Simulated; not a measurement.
# Zr4As4, PBEsol: a self-consistent calculation at fixed positions

Program: an electronic-structure code (development build), plane waves with its own PAW datasets. The cell is strained, with displaced atoms. It was generated, and needn't be a real material.

## Input

Lengths are in Å, energies in eV and positions fractional. Keys for the starting density, mixing and convergence are left out.

```yaml
crystal:
  lattice:
    - [1.911916, 3.343087, 0.010267]
    - [-1.92921, 3.353072, 0.057064]
    - [-0.158287, 0.13149, 13.276118]
  atoms:
    - { symbol: Zr, position: [0.338611, 0.327603, 0.118374] }
    - { symbol: Zr, position: [0.646704, 0.681194, 0.623491] }
    - { symbol: Zr, position: [0.351538, 0.370972, 0.383978] }
    - { symbol: Zr, position: [0.689813, 0.65214, 0.889563] }
    - { symbol: As, position: [0.004072, 0.014793, 0.999688] }
    - { symbol: As, position: [0.004403, 0.98932, 0.509628] }
    - { symbol: As, position: [0.677737, 0.698053, 0.245422] }
    - { symbol: As, position: [0.340289, 0.335094, 0.746553] }
kpoints:
  mp_grid: { grid: [5, 5, 2], shift: [0.0, 0.0, 0.5] }
magnetization:
  spin_polarized: false
scf:
  occupations: { method: fermi_dirac }
  lower_state_search: "off"
hamiltonian:
  pseudopotentials: { kind: paw }
  xc: pbesol
basis:
  ecutwfc: 420
```

## Result

- Free energy: -35775.6535 eV per cell, -4471.9567 eV per atom (its zero depends on the PAW datasets)
- Energy extrapolated to zero smearing: -35775.6013 eV per cell
- Valence electrons: 108
- k-points at the start of the run: 25
- Spin: not polarised

Electrons near each atom are the smooth valence density's integral over a sphere (radii in Å: Zr 1.40, As 1.40). The spheres may overlap, only waves up to 11 Å⁻¹ are summed, and the values aren't ionic charges.

| Atom | Electrons |
|---|---|
| Zr 1 | 10.02 |
| Zr 2 | 10.07 |
| Zr 3 | 9.92 |
| Zr 4 | 10.01 |
| As 5 | 14.47 |
| As 6 | 14.40 |
| As 7 | 14.22 |
| As 8 | 14.22 |

Long-wave Fourier components of the smooth valence density, as its integral over the cell times exp(-iG·r), in electrons:

| h k l | d, Å | Re | Im |
|---|---|---|---|
| 0 0 1 | 13.271 | 0.65 | 0.88 |
| 0 0 2 | 6.636 | 3.90 | -3.19 |
| 0 0 3 | 4.424 | 1.30 | 2.24 |
| 1 1 0 | 3.348 | -2.18 | 2.01 |
| 0 1 0 | 3.338 | -1.63 | 1.45 |
| 1 0 0 | 3.324 | -2.75 | 0.53 |
| 0 0 4 | 3.318 | 17.2 | 2.18 |
| 1 1 1 | 3.261 | -3.82 | -0.84 |
| 0 1 1 | 3.261 | 4.90 | -2.71 |
| 1 0 -1 | 3.233 | -2.67 | 1.03 |
| 1 1 -1 | 3.231 | -0.67 | -4.76 |
| 1 0 1 | 3.216 | 5.33 | 1.45 |
| 0 1 -1 | 3.214 | -4.63 | -1.44 |
| 0 1 2 | 3.020 | 27.0 | -4.01 |

This state isn't known to be the ground state.
